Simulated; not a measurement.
# Lu2Se2, ωPBEh: a self-consistent calculation at fixed positions

Program: an electronic-structure code (development build), plane waves with its own PAW datasets. The cell is a known structure type with other elements put in, at an estimated volume. It was generated, and needn't be a real material.

## Input

Lengths are in Å, energies in eV and positions fractional. Keys for the starting density, mixing and convergence are left out.

```yaml
crystal:
  lattice:
    - [2.209934, 3.827714, 0.0]
    - [-2.209934, 3.827714, 0.0]
    - [0.0, 0.0, 7.209107]
  atoms:
    - { symbol: Lu, position: [0.33333, 0.33334, 0.0] }
    - { symbol: Lu, position: [0.66666, 0.66667, 0.5] }
    - { symbol: Se, position: [0.33333, 0.33334, 0.385] }
    - { symbol: Se, position: [0.66666, 0.66667, 0.885] }
kpoints:
  mp_grid: { grid: [3, 3, 2], shift: [0, 0, 0] }
magnetization:
  spin_polarized: false
scf:
  occupations: { method: fermi_dirac }
hamiltonian:
  pseudopotentials: { kind: paw }
  xc: wpbeh
basis:
  ecutwfc: 420
```

## Result

The hybrid ran on the mesh above. Its free energy and density were then corrected to a 5×5×3 mesh, by adding the change that a PBE run showed between the two meshes.

- Free energy: -40391.3222 eV per cell, -10097.8306 eV per atom (its zero depends on the PAW datasets)
- Valence electrons: 82
- k-points at the start of the run: 6
- Spin: not polarised

Electrons near each atom are the smooth valence density's integral over a sphere (radii in Å: Lu 1.40, Se 1.40). The spheres may overlap, only waves up to 11 Å⁻¹ are summed, and the values aren't ionic charges.

| Atom | Electrons |
|---|---|
| Lu 1 | 22.86 |
| Lu 2 | 22.86 |
| Se 3 | 15.28 |
| Se 4 | 15.28 |

Long-wave Fourier components of the smooth valence density, as its integral over the cell times exp(-iG·r), in electrons:

| h k l | d, Å | Re | Im |
|---|---|---|---|
| 0 1 0 | 3.828 | -31.7 | 0.00 |
| 1 0 0 | 3.828 | -31.7 | 0.00 |
| 1 1 0 | 3.828 | -31.7 | 0.00 |
| 0 0 2 | 3.605 | 40.8 | 24.1 |
| 0 1 1 | 3.381 | -13.5 | -16.4 |
| 0 1 -1 | 3.381 | 13.5 | -16.4 |
| 1 0 1 | 3.381 | -13.5 | -16.4 |
| 1 0 -1 | 3.381 | 13.5 | -16.4 |
| 1 1 1 | 3.381 | 13.5 | 16.4 |
| 1 1 -1 | 3.381 | -13.5 | 16.4 |
| 0 1 2 | 2.624 | -17.1 | -9.91 |
| 0 1 -2 | 2.624 | -17.1 | 9.91 |
| 1 0 2 | 2.624 | -17.1 | -9.91 |
| 1 0 -2 | 2.624 | -17.1 | 9.91 |

This state isn't known to be the ground state.
